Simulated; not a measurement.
# F2Ba2O2Pd, r2SCAN +U: a self-consistent calculation at fixed positions

Program: an electronic-structure code (development build), plane waves with its own PAW datasets. The cell is strained, with displaced atoms. It was generated, and needn't be a real material.

## Input

Lengths are in Å, energies in eV and positions fractional. Keys for the starting density, mixing and convergence are left out.

```yaml
crystal:
  lattice:
    - [0.129882, 4.154388, 0.038694]
    - [4.175726, 0.129882, -0.054245]
    - [2.244827, 2.076493, -6.864887]
  atoms:
    - { symbol: F, position: [0.739256, 0.179995, 0.520375] }
    - { symbol: F, position: [0.247195, 0.773128, 0.496276] }
    - { symbol: Ba, position: [0.34317, 0.373405, 0.301954] }
    - { symbol: Ba, position: [0.64977, 0.691613, 0.728862] }
    - { symbol: O, position: [0.495556, 0.021691, 0.988025] }
    - { symbol: O, position: [0.987454, 0.491511, 0.011584] }
    - { symbol: Pd, position: [0.954327, 0.003399, 0.002841] }
kpoints:
  mp_grid: { grid: [5, 5, 3], shift: [0.5, 0.5, 0.5] }
magnetization:
  spin_polarized: true
scf:
  occupations: { method: fermi_dirac }
hamiltonian:
  pseudopotentials: { kind: paw }
  xc: r2scan
  hubbard:
    projectors: all-electron-ortho-atomic
    sites: [{ species: Pd, l: d, u_eff: 2.06 }]
    double_counting: amf
basis:
  ecutwfc: 500
```

## Result

- Free energy: -21678.8318 eV per cell, -3096.9760 eV per atom (its zero depends on the PAW datasets)
- Energy extrapolated to zero smearing: -21678.8268 eV per cell
- Valence electrons: 64
- k-points at the start of the run: 38
- Spin: collinear, with every site's spin moment under 0.01 μB

Electrons near each atom are the smooth valence density's integral over a sphere (radii in Å: F 0.96, Ba 1.40, O 0.95, Pd 1.40). The spheres may overlap, only waves up to 11 Å⁻¹ are summed, and the values aren't ionic charges.

| Atom | Electrons |
|---|---|
| F 1 | 6.82 |
| F 2 | 6.77 |
| Ba 3 | 7.42 |
| Ba 4 | 7.55 |
| O 5 | 5.68 |
| O 6 | 5.63 |
| Pd 7 | 17.38 |

Eigenvalues of the Hubbard occupation matrices (spin up; spin down):

- Pd 7 4d: 0.46 0.95 0.99 0.99 0.99; 0.46 0.95 0.99 0.99 0.99

Long-wave Fourier components of the smooth valence density, as the integral over the cell of the density times exp(-iG·r), in electrons:

| h k l | d, Å | Re | Im |
|---|---|---|---|
| 0 0 1 | 6.854 | 11.0 | 0.81 |
| 0 1 1 | 4.019 | 4.04 | 1.11 |
| 1 0 0 | 3.992 | 6.82 | 4.04 |
| 0 1 0 | 3.958 | 11.6 | 0.43 |
| 1 0 1 | 3.948 | 5.61 | 3.64 |
| 0 0 2 | 3.427 | 26.2 | -0.16 |
| 0 1 2 | 3.122 | 19.4 | -2.56 |
| 1 0 -1 | 3.102 | 19.2 | 5.43 |
| 1 0 2 | 3.041 | 18.9 | 0.58 |
| 0 1 -1 | 3.039 | 14.3 | -3.07 |
| 1 1 1 | 3.037 | -1.85 | -0.61 |
| 1 -1 0 | 2.852 | -2.34 | 5.06 |
| 1 1 2 | 2.782 | 12.1 | 3.47 |
| 1 1 0 | 2.771 | 9.69 | 5.08 |

This state isn't known to be the ground state.
